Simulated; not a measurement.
# EuBa15O16, r2SCAN +U: a self-consistent calculation at fixed positions

Program: an electronic-structure code (development build), plane waves with its own PAW datasets. The cell is a crystal's, with a point defect. It was generated, and needn't be a real material.

## Input

Lengths are in Å, energies in eV and positions fractional. Keys for the starting density, mixing and convergence are left out.

```yaml
crystal:
  lattice:
    - [-5.55255588, 5.55255588, 5.55255588]
    - [5.55255588, -5.55255588, 5.55255588]
    - [5.55255588, 5.55255588, -5.55255588]
  atoms:
    - { symbol: Eu, position: [0.0, 0.0, 0.0], spin: 6.0 }
    - { symbol: Ba, position: [0.0, 0.25, 0.75] }
    - { symbol: Ba, position: [0.0, 0.5, 0.5] }
    - { symbol: Ba, position: [0.0, 0.75, 0.25] }
    - { symbol: Ba, position: [0.25, 0.0, 0.75] }
    - { symbol: Ba, position: [0.25, 0.25, 0.5] }
    - { symbol: Ba, position: [0.25, 0.5, 0.25] }
    - { symbol: Ba, position: [0.25, 0.75, 0.0] }
    - { symbol: Ba, position: [0.5, 0.0, 0.5] }
    - { symbol: Ba, position: [0.5, 0.25, 0.25] }
    - { symbol: Ba, position: [0.5, 0.5, 0.0] }
    - { symbol: Ba, position: [0.5, 0.75, 0.75] }
    - { symbol: Ba, position: [0.75, 0.0, 0.25] }
    - { symbol: Ba, position: [0.75, 0.25, 0.0] }
    - { symbol: Ba, position: [0.75, 0.5, 0.75] }
    - { symbol: Ba, position: [0.75, 0.75, 0.5] }
    - { symbol: O, position: [0.5, 0.5, 0.5] }
    - { symbol: O, position: [0.5, 0.75, 0.25] }
    - { symbol: O, position: [0.5, 0.0, 0.0] }
    - { symbol: O, position: [0.5, 0.25, 0.75] }
    - { symbol: O, position: [0.75, 0.5, 0.25] }
    - { symbol: O, position: [0.747907764, 0.747907764, 0.0] }
    - { symbol: O, position: [0.747907764, 0.0, 0.747907764] }
    - { symbol: O, position: [0.75, 0.25, 0.5] }
    - { symbol: O, position: [0.0, 0.5, 0.0] }
    - { symbol: O, position: [0.0, 0.747907764, 0.747907764] }
    - { symbol: O, position: [0.0, 0.0, 0.5] }
    - { symbol: O, position: [0.0, 0.252092236, 0.252092236] }
    - { symbol: O, position: [0.25, 0.5, 0.75] }
    - { symbol: O, position: [0.25, 0.75, 0.5] }
    - { symbol: O, position: [0.252092236, 0.0, 0.252092236] }
    - { symbol: O, position: [0.252092236, 0.252092236, 0.0] }
kpoints:
  mp_grid: { grid: [3, 3, 3], shift: [0.0, 0.0, 0.0] }
magnetization:
  spin_polarized: true
scf:
  occupations: { method: gaussian, width: 0.0188 }
hamiltonian:
  pseudopotentials: { kind: paw }
  xc: r2scan
  hubbard:
    projectors: all-electron-ortho-atomic
    sites: [{ species: Eu, l: f, u_eff: 3.68 }]
basis:
  ecutwfc: 500
total_charge: 1
```

## Result

- Free energy: -107399.2746 eV per cell, -3356.2273 eV per atom (its zero depends on the PAW datasets)
- Energy extrapolated to zero smearing: -107399.2725 eV per cell
- Valence electrons: 262
- k-points at the start of the run: 14 (the crystal's symmetry wasn't imposed)
- Spin: collinear

Electrons near each atom are the smooth valence density's integral over a sphere (radii in Å: Eu 1.40, Ba 1.40, O 0.95). The spheres may overlap, only waves up to 11 Å⁻¹ are summed, and the values aren't ionic charges. The spin moments are the program's own, from other spheres that don't overlap.

| Atom | Electrons | Spin moment, μB |
|---|---|---|
| Eu 1 | 14.57 | 6.56 |
| Ba 2 | 7.39 | 0.00 |
| Ba 3 | 7.39 | 0.00 |
| Ba 4 | 7.39 | 0.00 |
| Ba 5 | 7.39 | 0.00 |
| Ba 6 | 7.39 | 0.00 |
| Ba 7 | 7.39 | 0.00 |
| Ba 8 | 7.39 | 0.00 |
| Ba 9 | 7.39 | 0.00 |
| Ba 10 | 7.39 | 0.00 |
| Ba 11 | 7.39 | 0.00 |
| Ba 12 | 7.39 | 0.00 |
| Ba 13 | 7.39 | 0.00 |
| Ba 14 | 7.39 | 0.00 |
| Ba 15 | 7.39 | 0.00 |
| Ba 16 | 7.39 | 0.00 |
| O 17 | 5.60 | -0.04 |
| O 18 | 5.60 | -0.03 |
| O 19 | 5.60 | -0.04 |
| O 20 | 5.60 | -0.03 |
| O 21 | 5.60 | -0.03 |
| O 22 | 5.59 | -0.04 |
| O 23 | 5.59 | -0.04 |
| O 24 | 5.60 | -0.03 |
| O 25 | 5.60 | -0.04 |
| O 26 | 5.59 | -0.04 |
| O 27 | 5.60 | -0.04 |
| O 28 | 5.59 | -0.04 |
| O 29 | 5.60 | -0.03 |
| O 30 | 5.60 | -0.03 |
| O 31 | 5.59 | -0.04 |
| O 32 | 5.59 | -0.04 |

Eigenvalues of the Hubbard occupation matrices (spin up; spin down):

- Eu 1 4f: 0.61 1.00 1.00 1.00 1.00 1.00 1.00; 0.00 0.00 0.00 0.00 0.00 0.00 0.00

Long-wave Fourier components of the smooth valence density, as its integral over the cell times exp(-iG·r), in electrons:

| h k l | d, Å | Re | Im |
|---|---|---|---|
| 0 0 1 | 7.853 | 6.56 | 0.00 |
| 0 1 0 | 7.853 | 6.56 | 0.00 |
| 0 1 -1 | 7.853 | 6.56 | 0.00 |
| 1 0 0 | 7.853 | 6.56 | 0.00 |
| 1 0 -1 | 7.853 | 6.56 | 0.00 |
| 1 -1 0 | 7.853 | 6.56 | 0.00 |
| 1 1 -1 | 5.553 | 6.76 | 0.00 |
| 1 -1 1 | 5.553 | 6.76 | 0.00 |
| 1 -1 -1 | 5.553 | 6.76 | 0.00 |
| 0 1 1 | 4.534 | 6.45 | 0.00 |
| 0 1 -2 | 4.534 | 6.45 | 0.00 |
| 1 0 1 | 4.534 | 6.45 | 0.00 |
| 1 0 -2 | 4.534 | 6.45 | 0.00 |
| 1 -2 0 | 4.534 | 6.44 | 0.00 |

This state isn't known to be the ground state.
